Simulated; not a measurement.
# Cu4Ge4Er3, a composed functional: a self-consistent calculation at fixed positions

Program: an electronic-structure code (development build), plane waves with its own PAW datasets. The cell is a slab in vacuum. It was generated, and needn't be a real material.

## Input

Lengths are in Å, energies in eV and positions fractional. Keys for the starting density, mixing and convergence are left out.

```yaml
crystal:
  lattice:
    - [4.193146, 0.0, 0.0]
    - [-2.190238, -7.849695, 0.0]
    - [0.0, 0.0, 22.24368651]
  atoms:
    - { symbol: Cu, position: [0.237244, 0.47677, 0.51833678] }
    - { symbol: Cu, position: [0.609868, 0.194599, 0.43376884] }
    - { symbol: Cu, position: [0.206496, 0.317268, 0.6178691] }
    - { symbol: Cu, position: [0.514888, 0.003734, 0.60567248] }
    - { symbol: Ge, position: [0.46901, 0.937402, 0.41546967] }
    - { symbol: Ge, position: [0.398374, 0.766863, 0.52408355] }
    - { symbol: Ge, position: [0.29064, 0.40054, 0.3821309] }
    - { symbol: Ge, position: [0.59956, 0.313531, 0.55194826] }
    - { symbol: Er, position: [0.818057, 0.690438, 0.61439369] }
    - { symbol: Er, position: [0.986838, 0.051888, 0.51176333] }
    - { symbol: Er, position: [0.866803, 0.653873, 0.44573132] }
kpoints:
  mp_grid: { grid: [5, 3, 1], shift: [0.0, 0.0, 0.0] }
magnetization:
  spin_polarized: false
scf:
  occupations: { method: fermi_dirac }
  lower_state_search: "off"
hamiltonian:
  pseudopotentials: { kind: paw }
  xc: { exchange: slater, correlation: none }
efield:
  axis: 3
  dipole_correction: true
basis:
  ecutwfc: 420
```

## Result

- Free energy: -77513.3229 eV per cell, -7046.6657 eV per atom (its zero depends on the PAW datasets)
- Energy extrapolated to zero smearing: -77512.4274 eV per cell
- Valence electrons: 198
- k-points at the start of the run: 8
- Spin: not polarised

Electrons near each atom are the smooth valence density's integral over a sphere (radii in Å: Cu 1.40, Ge 1.40, Er 1.40). The spheres may overlap, only waves up to 11 Å⁻¹ are summed, and the values aren't ionic charges.

| Atom | Electrons |
|---|---|
| Cu 1 | 18.67 |
| Cu 2 | 18.68 |
| Cu 3 | 18.35 |
| Cu 4 | 18.30 |
| Ge 5 | 13.08 |
| Ge 6 | 13.21 |
| Ge 7 | 12.50 |
| Ge 8 | 13.04 |
| Er 9 | 19.91 |
| Er 10 | 20.03 |
| Er 11 | 19.99 |

Long-wave Fourier components of the smooth valence density, as its integral over the cell times exp(-iG·r), in electrons:

| h k l | d, Å | Re | Im |
|---|---|---|---|
| 0 0 1 | 22.244 | -173 | 17.7 |
| 0 0 2 | 11.122 | 108 | -24.7 |
| 0 1 0 | 7.850 | -2.87 | -9.34 |
| 0 0 3 | 7.415 | -34.4 | 17.1 |
| 0 1 1 | 7.402 | -0.67 | 8.83 |
| 0 1 -1 | 7.402 | 3.53 | 5.59 |
| 0 1 2 | 6.413 | 3.40 | -3.48 |
| 0 1 -2 | 6.413 | -0.49 | -0.38 |
| 0 0 4 | 5.561 | -19.8 | -0.02 |
| 0 1 3 | 5.390 | -1.53 | -4.60 |
| 0 1 -3 | 5.390 | -3.93 | -3.00 |
| 0 1 4 | 4.538 | -5.78 | 11.9 |
| 0 1 -4 | 4.538 | 6.45 | 2.79 |
| 0 0 5 | 4.449 | 38.7 | -15.8 |

This state isn't known to be the ground state.
